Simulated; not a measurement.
# HoI2NH3, a composed functional: a self-consistent calculation at fixed positions

Program: an electronic-structure code (development build), plane waves with its own PAW datasets. The system is an isolated atom, molecule or cluster in a periodic box.

## Input

Lengths are in Å, energies in eV and positions fractional. Keys for the starting density, mixing and convergence are left out.

```yaml
crystal:
  lattice:
    - [14.471299, 0.0, 0.0]
    - [0.0, 14.471299, 0.0]
    - [0.0, 0.0, 14.471299]
  atoms:
    - { symbol: Ho, position: [0.5, 0.5, 0.5], spin: 4 }
    - { symbol: I, position: [0.711795997, 0.5, 0.5] }
    - { symbol: I, position: [0.394102001, 0.683420714, 0.5] }
    - { symbol: "N", position: [0.41809738, 0.358140501, 0.5] }
    - { symbol: H, position: [0.405410198, 0.336165658, 0.56575853] }
    - { symbol: H, position: [0.356091301, 0.364639937, 0.467120735] }
    - { symbol: H, position: [0.454729096, 0.307691379, 0.467120735] }
kpoints:
  mp_grid: { grid: [1, 1, 1], shift: [0, 0, 0] }
magnetization:
  spin_polarized: true
scf:
  occupations: { method: cold, width: 0.0703 }
hamiltonian:
  pseudopotentials: { kind: paw }
  xc:
    exchange: pbe
    correlation: pbe
    exx: [{ coeff: 0.195, omega: 0.974 }, { coeff: 0.045 }]
basis:
  ecutwfc: 420
```

## Result

- Free energy: -26786.4968 eV per cell, -3826.6424 eV per atom (its zero depends on the PAW datasets)
- Energy extrapolated to zero smearing: -26786.4968 eV per cell
- Valence electrons: 63
- k-points at the start of the run: 1
- Spin: collinear
- Total spin moment of the cell: about 3.0 μB

Electrons near each atom are the smooth valence density's integral over a sphere (radii in Å: Ho 1.40, I 1.40, N 1.02, H 0.66). The spheres may overlap, only waves up to 11 Å⁻¹ are summed, and the values aren't ionic charges. The spin moments are the program's own, from other spheres that don't overlap.

| Atom | Electrons | Spin moment, μB |
|---|---|---|
| Ho 1 | 18.92 | 3.08 |
| I 2 | 15.09 | -0.01 |
| I 3 | 15.09 | -0.01 |
| N 4 | 5.52 | 0.00 |
| H 5 | 0.95 | 0.00 |
| H 6 | 0.95 | 0.00 |
| H 7 | 0.95 | 0.00 |

Long-wave Fourier components of the smooth valence density, as its integral over the cell times exp(-iG·r), in electrons:

| h k l | d, Å | Re | Im |
|---|---|---|---|
| 0 0 1 | 14.471 | -61.4 | 0.00 |
| 0 1 0 | 14.471 | -48.3 | 9.45 |
| 1 0 0 | 14.471 | -43.8 | 2.18 |
| 0 1 1 | 10.233 | 47.1 | -9.18 |
| 0 1 -1 | 10.233 | 47.1 | -9.18 |
| 1 0 1 | 10.233 | 42.7 | -2.13 |
| 1 0 -1 | 10.233 | 42.7 | -2.12 |
| 1 1 0 | 10.233 | 38.8 | -16.4 |
| 1 -1 0 | 10.233 | 26.1 | -2.77 |
| 1 1 1 | 8.355 | -37.9 | 15.9 |
| 1 1 -1 | 8.355 | -37.9 | 15.9 |
| 1 -1 1 | 8.355 | -25.5 | 2.72 |
| 1 -1 -1 | 8.355 | -25.6 | 2.67 |
| 0 0 2 | 7.236 | 56.9 | 0.04 |

This state isn't known to be the ground state.
